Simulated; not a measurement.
# F6KTl2P, B3LYP: a self-consistent calculation at fixed positions

Program: an electronic-structure code (development build), plane waves with its own PAW datasets. The cell is a known structure type with other elements put in, at an estimated volume. It was generated, and needn't be a real material.

## Input

Lengths are in Å, energies in eV and positions fractional. Keys for the starting density, mixing and convergence are left out.

```yaml
crystal:
  lattice:
    - [0.0, 4.491032, 4.491032]
    - [4.491032, 0.0, 4.491032]
    - [4.491032, 4.491032, 0.0]
  atoms:
    - { symbol: F, position: [0.773, 0.227, 0.227] }
    - { symbol: F, position: [0.227, 0.773, 0.227] }
    - { symbol: F, position: [0.227, 0.773, 0.773] }
    - { symbol: F, position: [0.773, 0.227, 0.773] }
    - { symbol: F, position: [0.227, 0.227, 0.773] }
    - { symbol: F, position: [0.773, 0.773, 0.227] }
    - { symbol: K, position: [0.5, 0.5, 0.5] }
    - { symbol: Tl, position: [0.25, 0.25, 0.25] }
    - { symbol: Tl, position: [0.75, 0.75, 0.75] }
    - { symbol: P, position: [0.0, 0.0, 0.0] }
kpoints:
  mp_grid: { grid: [2, 2, 2], shift: [0, 0, 0] }
magnetization:
  spin_polarized: false
scf:
  occupations: { method: fermi_dirac, width: 0.0136 }
hamiltonian:
  pseudopotentials: { kind: paw }
  xc: b3lyp
basis:
  ecutwfc: 420
```

## Result

The hybrid ran on the mesh above. Its free energy and density were then corrected to a 4×4×4 mesh, by adding the change that a BLYP run showed between the two meshes.

- Free energy: -30091.2434 eV per cell, -3009.1243 eV per atom (its zero depends on the PAW datasets)
- Valence electrons: 82
- k-points at the start of the run: 3
- Spin: not polarised

Electrons near each atom are the smooth valence density's integral over a sphere (radii in Å: F 0.96, K 1.40, Tl 1.40, P 1.39). The spheres may overlap, only waves up to 11 Å⁻¹ are summed, and the values aren't ionic charges.

| Atom | Electrons |
|---|---|
| F 1 | 6.70 |
| F 2 | 6.70 |
| F 3 | 6.70 |
| F 4 | 6.70 |
| F 5 | 6.70 |
| F 6 | 6.70 |
| K 7 | 7.97 |
| Tl 8 | 11.07 |
| Tl 9 | 11.07 |
| P 10 | 4.26 |

Long-wave Fourier components of the smooth valence density, as its integral over the cell times exp(-iG·r), in electrons:

| h k l | d, Å | Re | Im |
|---|---|---|---|
| 0 0 1 | 5.186 | 1.68 | 0.00 |
| 0 1 0 | 5.186 | 1.68 | 0.00 |
| 1 0 0 | 5.186 | 1.68 | 0.00 |
| 1 1 1 | 5.186 | 1.68 | 0.00 |
| 0 1 1 | 4.491 | 3.94 | 0.00 |
| 1 0 1 | 4.491 | 3.94 | 0.00 |
| 1 1 0 | 4.491 | 3.94 | 0.00 |
| 0 1 -1 | 3.176 | 11.2 | 0.00 |
| 1 0 -1 | 3.176 | 11.2 | 0.00 |
| 1 1 2 | 3.176 | 11.2 | 0.00 |
| 1 -1 0 | 3.176 | 11.2 | 0.00 |
| 1 2 1 | 3.176 | 11.2 | 0.00 |
| 2 1 1 | 3.176 | 11.2 | 0.00 |
| 0 1 2 | 2.708 | -4.84 | 0.00 |

This state isn't known to be the ground state.
